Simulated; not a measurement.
# Eu2ClP, a composed functional: a self-consistent calculation at fixed positions

Program: an electronic-structure code (development build), plane waves with its own PAW datasets. The cell is a known structure type with other elements put in, then strained and with its atoms displaced. It was generated, and needn't be a real material.

## Input

Lengths are in Å, energies in eV and positions fractional. Keys for the starting density, mixing and convergence are left out.

```yaml
crystal:
  lattice:
    - [2.129257, 3.596464, 0.04069]
    - [-2.143133, 3.604476, 0.067808]
    - [-0.040519, -2.29603, 7.179862]
  atoms:
    - { symbol: Eu, position: [0.224226, 0.243012, 0.706773] }
    - { symbol: Eu, position: [0.740366, 0.767461, 0.288757] }
    - { symbol: Cl, position: [0.016946, 0.996047, 0.995974] }
    - { symbol: P, position: [0.501682, 0.504746, 0.507322] }
kpoints:
  mp_grid: { grid: [5, 5, 3], shift: [0.0, 0.0, 0.0] }
magnetization:
  spin_polarized: false
scf:
  occupations: { method: fermi_dirac }
  lower_state_search: "off"
hamiltonian:
  pseudopotentials: { kind: paw }
  xc: { exchange: { pbe: 0.11, rpw86: 0.89 }, correlation: lyp }
basis:
  ecutwfc: 420
```

## Result

- Free energy: -19486.4477 eV per cell, -4871.6119 eV per atom (its zero depends on the PAW datasets)
- Energy extrapolated to zero smearing: -19486.0927 eV per cell
- Valence electrons: 46
- k-points at the start of the run: 38
- Spin: not polarised

Electrons near each atom are the smooth valence density's integral over a sphere (radii in Å: Eu 1.40, Cl 1.28, P 1.39). The spheres may overlap, only waves up to 11 Å⁻¹ are summed, and the values aren't ionic charges.

| Atom | Electrons |
|---|---|
| Eu 1 | 14.80 |
| Eu 2 | 14.77 |
| Cl 3 | 6.21 |
| P 4 | 4.72 |

Long-wave Fourier components of the smooth valence density, as its integral over the cell times exp(-iG·r), in electrons:

| h k l | d, Å | Re | Im |
|---|---|---|---|
| 0 0 1 | 7.213 | -5.90 | 0.26 |
| 0 1 0 | 3.643 | 3.44 | 0.13 |
| 1 0 0 | 3.619 | 2.83 | -0.32 |
| 0 0 2 | 3.607 | -12.3 | -0.54 |
| 1 1 -1 | 3.534 | 4.54 | -0.29 |
| 1 0 -1 | 3.470 | -14.4 | -2.53 |
| 0 1 -1 | 3.457 | -14.6 | 1.06 |
| 1 1 0 | 3.446 | -14.7 | -2.15 |
| 0 1 1 | 3.080 | 24.4 | -0.33 |
| 1 0 1 | 3.042 | 24.1 | 1.91 |
| 1 1 -2 | 2.957 | 22.9 | 0.53 |
| 1 1 1 | 2.808 | 8.42 | 0.61 |
| 1 0 -2 | 2.792 | 9.66 | 0.04 |
| 0 1 -2 | 2.768 | 9.20 | -0.64 |

A later search on this cell and these settings reached a state 2.8 meV per atom lower, so the state above isn't the ground state.
